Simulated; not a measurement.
# K4O6Te2, r2SCAN: a self-consistent calculation at fixed positions

Program: an electronic-structure code (development build), plane waves with its own PAW datasets. The cell is strained, with displaced atoms. It was generated, and needn't be a real material.

## Input

Lengths are in Å, energies in eV and positions fractional. Keys for the starting density, mixing and convergence are left out.

```yaml
crystal:
  lattice:
    - [3.231048, 5.327744, -0.122691]
    - [-3.187876, 5.302819, -0.155224]
    - [0.036626, -0.180643, 7.360214]
  atoms:
    - { symbol: K, position: [0.994667, 0.968217, 0.001952] }
    - { symbol: O, position: [0.277485, 0.08597, 0.224212] }
    - { symbol: O, position: [0.6277, 0.26219, 0.291408] }
    - { symbol: O, position: [0.120984, 0.622846, 0.312509] }
    - { symbol: O, position: [0.748087, 0.874013, 0.741698] }
    - { symbol: O, position: [0.367897, 0.734062, 0.726294] }
    - { symbol: O, position: [0.879751, 0.354454, 0.712877] }
    - { symbol: K, position: [0.358537, 0.320578, 0.574254] }
    - { symbol: K, position: [0.686298, 0.66267, 0.383831] }
    - { symbol: Te, position: [0.292886, 0.380147, 0.152346] }
    - { symbol: Te, position: [0.615523, 0.713653, 0.87778] }
    - { symbol: K, position: [0.010066, 0.012422, 0.496212] }
kpoints:
  mp_grid: { grid: [3, 4, 3], shift: [0.0, 0.0, 0.0] }
magnetization:
  spin_polarized: false
scf:
  occupations: { method: tetrahedron }
  lower_state_search: "off"
hamiltonian:
  pseudopotentials: { kind: paw }
  xc: r2scan
basis:
  ecutwfc: 500
```

## Result

- Free energy: -23571.6523 eV per cell, -1964.3044 eV per atom (its zero depends on the PAW datasets)
- Valence electrons: 104
- k-points at the start of the run: 19
- Spin: not polarised

Electrons near each atom are the smooth valence density's integral over a sphere (radii in Å: K 1.40, O 0.95, Te 1.40). The spheres may overlap, only waves up to 11 Å⁻¹ are summed, and the values aren't ionic charges.

| Atom | Electrons |
|---|---|
| K 1 | 7.86 |
| O 2 | 5.62 |
| O 3 | 5.57 |
| O 4 | 5.78 |
| O 5 | 5.66 |
| O 6 | 5.72 |
| O 7 | 5.46 |
| K 8 | 7.86 |
| K 9 | 7.84 |
| Te 10 | 14.59 |
| Te 11 | 14.50 |
| K 12 | 7.91 |

Long-wave Fourier components of the smooth valence density, as the integral over the cell of the density times exp(-iG·r), in electrons:

| h k l | d, Å | Re | Im |
|---|---|---|---|
| 0 0 1 | 7.353 | -0.02 | -3.13 |
| 1 0 0 | 5.514 | -6.59 | -2.97 |
| 0 1 0 | 5.473 | -4.65 | 4.67 |
| 1 1 0 | 5.310 | -3.72 | 1.21 |
| 0 1 -1 | 4.466 | 18.8 | 0.78 |
| 1 0 -1 | 4.449 | 14.9 | 1.46 |
| 1 1 -1 | 4.412 | -22.6 | -4.59 |
| 1 0 1 | 4.375 | -22.0 | -3.95 |
| 0 1 1 | 4.319 | -16.4 | 11.2 |
| 1 1 1 | 4.205 | 14.1 | -0.26 |
| 0 0 2 | 3.676 | -14.5 | 2.07 |
| 1 -1 0 | 3.209 | 26.7 | 7.46 |
| 2 1 0 | 3.111 | 29.9 | 3.51 |
| 0 1 -2 | 3.102 | 33.5 | -0.37 |

This state isn't known to be the ground state.
